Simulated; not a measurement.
# Ni4O4Pb4, PBE +U: a self-consistent calculation at fixed positions

Program: an electronic-structure code (development build), plane waves with its own PAW datasets. The cell is a known structure type with other elements put in, at an estimated volume. It was generated, and needn't be a real material.

## Input

Lengths are in Å, energies in eV and positions fractional. Keys for the starting density, mixing and convergence are left out.

```yaml
crystal:
  lattice:
    - [0.0, 0.0, 5.16592876]
    - [4.43946976, -4.43946976, 2.58296388]
    - [4.43946976, 4.43946976, -2.58296388]
  atoms:
    - { symbol: Ni, position: [0.1398, 0.0, 0.2796], spin: 4.91 }
    - { symbol: Ni, position: [0.1398, 0.7204, 0.0], spin: 4.91 }
    - { symbol: Ni, position: [0.8602, 0.0, 0.7204], spin: 4.91 }
    - { symbol: Ni, position: [0.8602, 0.2796, 0.0], spin: 4.91 }
    - { symbol: O, position: [0.0, 0.2788, 0.2788] }
    - { symbol: O, position: [0.2788, 0.7212, 0.2788] }
    - { symbol: O, position: [0.0, 0.7212, 0.7212] }
    - { symbol: O, position: [0.7212, 0.2788, 0.7212] }
    - { symbol: Pb, position: [0.5, 0.6866, 0.6866] }
    - { symbol: Pb, position: [0.1866, 0.3134, 0.6866] }
    - { symbol: Pb, position: [0.5, 0.3134, 0.3134] }
    - { symbol: Pb, position: [0.8134, 0.6866, 0.3134] }
kpoints:
  mp_grid: { grid: [4, 3, 3], shift: [0.0, 0.0, 0.0] }
magnetization:
  spin_polarized: true
scf:
  occupations: { method: tetrahedron }
  lower_state_search: "off"
hamiltonian:
  pseudopotentials: { kind: paw }
  xc: pbe
  hubbard:
    projectors: all-electron-ortho-atomic
    sites: [{ species: Ni, l: d, u_eff: 2.99 }]
basis:
  ecutwfc: 420
```

## Result

- Free energy: -73242.2647 eV per cell, -6103.5221 eV per atom (its zero depends on the PAW datasets)
- Valence electrons: 152
- Spin: collinear
- Total spin moment of the cell: about 0.8 μB

Electrons near each atom are the smooth valence density's integral over a sphere (radii in Å: Ni 1.38, O 0.95, Pb 1.40). The spheres may overlap, only waves up to 11 Å⁻¹ are summed, and the values aren't ionic charges. The spin moments are the program's own, from other spheres that don't overlap.

| Atom | Electrons | Spin moment, μB |
|---|---|---|
| Ni 1 | 18.54 | 0.25 |
| Ni 2 | 18.54 | 0.25 |
| Ni 3 | 18.54 | 0.25 |
| Ni 4 | 18.54 | 0.25 |
| O 5 | 5.78 | -0.02 |
| O 6 | 5.78 | -0.02 |
| O 7 | 5.78 | -0.02 |
| O 8 | 5.78 | -0.02 |
| Pb 9 | 11.91 | -0.01 |
| Pb 10 | 11.91 | -0.01 |
| Pb 11 | 11.91 | -0.01 |
| Pb 12 | 11.91 | -0.01 |

Long-wave Fourier components of the smooth valence density, as its integral over the cell times exp(-iG·r), in electrons:

| h k l | d, Å | Re | Im |
|---|---|---|---|
| 0 0 1 | 6.278 | 5.04 | 0.00 |
| 0 1 0 | 6.278 | 5.04 | 0.00 |
| 1 0 0 | 4.465 | 36.3 | 0.00 |
| 1 0 -1 | 4.465 | 36.3 | 0.00 |
| 1 1 0 | 4.465 | 36.3 | 0.00 |
| 1 1 -1 | 4.465 | 36.3 | 0.00 |
| 0 1 1 | 4.439 | -4.86 | 0.00 |
| 0 1 -1 | 4.439 | -4.86 | 0.00 |
| 1 0 1 | 3.148 | 0.28 | 0.00 |
| 1 0 -2 | 3.148 | 0.28 | 0.00 |
| 1 1 1 | 3.148 | 0.28 | 0.00 |
| 1 1 -2 | 3.148 | 0.28 | 0.00 |
| 1 2 0 | 3.148 | 0.28 | 0.00 |
| 1 2 -1 | 3.148 | 0.28 | 0.00 |

This state isn't known to be the ground state.
